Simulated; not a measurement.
# Sn2Ni2Ce2, PBE: a self-consistent calculation at fixed positions

Program: an electronic-structure code (development build), plane waves with its own PAW datasets. The cell is a known structure type with other elements put in, at an estimated volume. It was generated, and needn't be a real material.

## Input

Lengths are in Å, energies in eV and positions fractional. Keys for the starting density, mixing and convergence are left out.

```yaml
crystal:
  lattice:
    - [2.25578, 3.907122, 0.0]
    - [-2.25578, 3.907122, 0.0]
    - [0.0, 0.0, 8.027203]
  atoms:
    - { symbol: Sn, position: [0.3333, 0.3334, 0.2289] }
    - { symbol: Sn, position: [0.6666, 0.6667, 0.7289] }
    - { symbol: Ni, position: [0.3333, 0.3334, 0.77] }
    - { symbol: Ni, position: [0.6666, 0.6667, 0.27] }
    - { symbol: Ce, position: [0.0, 0.0, 0.0042] }
    - { symbol: Ce, position: [0.0, 0.0, 0.5042] }
kpoints:
  mp_grid: { grid: [5, 5, 3], shift: [0.0, 0.0, 0.0] }
magnetization:
  spin_polarized: false
scf:
  occupations: { method: cold, width: 0.0197 }
  lower_state_search: "off"
hamiltonian:
  pseudopotentials: { kind: paw }
  xc: pbe
basis:
  ecutwfc: 420
```

## Result

- Free energy: -36882.1485 eV per cell, -6147.0248 eV per atom (its zero depends on the PAW datasets)
- Energy extrapolated to zero smearing: -36882.1485 eV per cell
- Valence electrons: 88
- k-points at the start of the run: 24
- Spin: not polarised

Electrons near each atom are the smooth valence density's integral over a sphere (radii in Å: Sn 1.40, Ni 1.38, Ce 1.40). The spheres may overlap, only waves up to 11 Å⁻¹ are summed, and the values aren't ionic charges.

| Atom | Electrons |
|---|---|
| Sn 1 | 12.44 |
| Sn 2 | 12.44 |
| Ni 3 | 17.47 |
| Ni 4 | 17.47 |
| Ce 5 | 9.28 |
| Ce 6 | 9.28 |

Long-wave Fourier components of the smooth valence density, as the integral over the cell of the density times exp(-iG·r), in electrons:

| h k l | d, Å | Re | Im |
|---|---|---|---|
| 0 0 2 | 4.014 | -35.7 | 1.53 |
| 0 1 0 | 3.907 | -12.1 | 0.01 |
| 1 0 0 | 3.907 | -12.1 | -0.01 |
| 1 1 0 | 3.907 | -12.0 | 0.00 |
| 0 1 1 | 3.513 | 9.18 | -5.33 |
| 0 1 -1 | 3.513 | -9.18 | -5.33 |
| 1 0 1 | 3.513 | 9.18 | -5.33 |
| 1 0 -1 | 3.513 | -9.18 | -5.33 |
| 1 1 1 | 3.513 | -9.18 | 5.33 |
| 1 1 -1 | 3.513 | 9.18 | 5.33 |
| 0 1 2 | 2.800 | 28.1 | -1.67 |
| 0 1 -2 | 2.800 | 28.1 | 1.66 |
| 1 0 2 | 2.800 | 28.1 | -1.66 |
| 1 0 -2 | 2.800 | 28.1 | 1.67 |

This state isn't known to be the ground state. Spin polarisation was switched off, and a magnetic state may lie much lower.
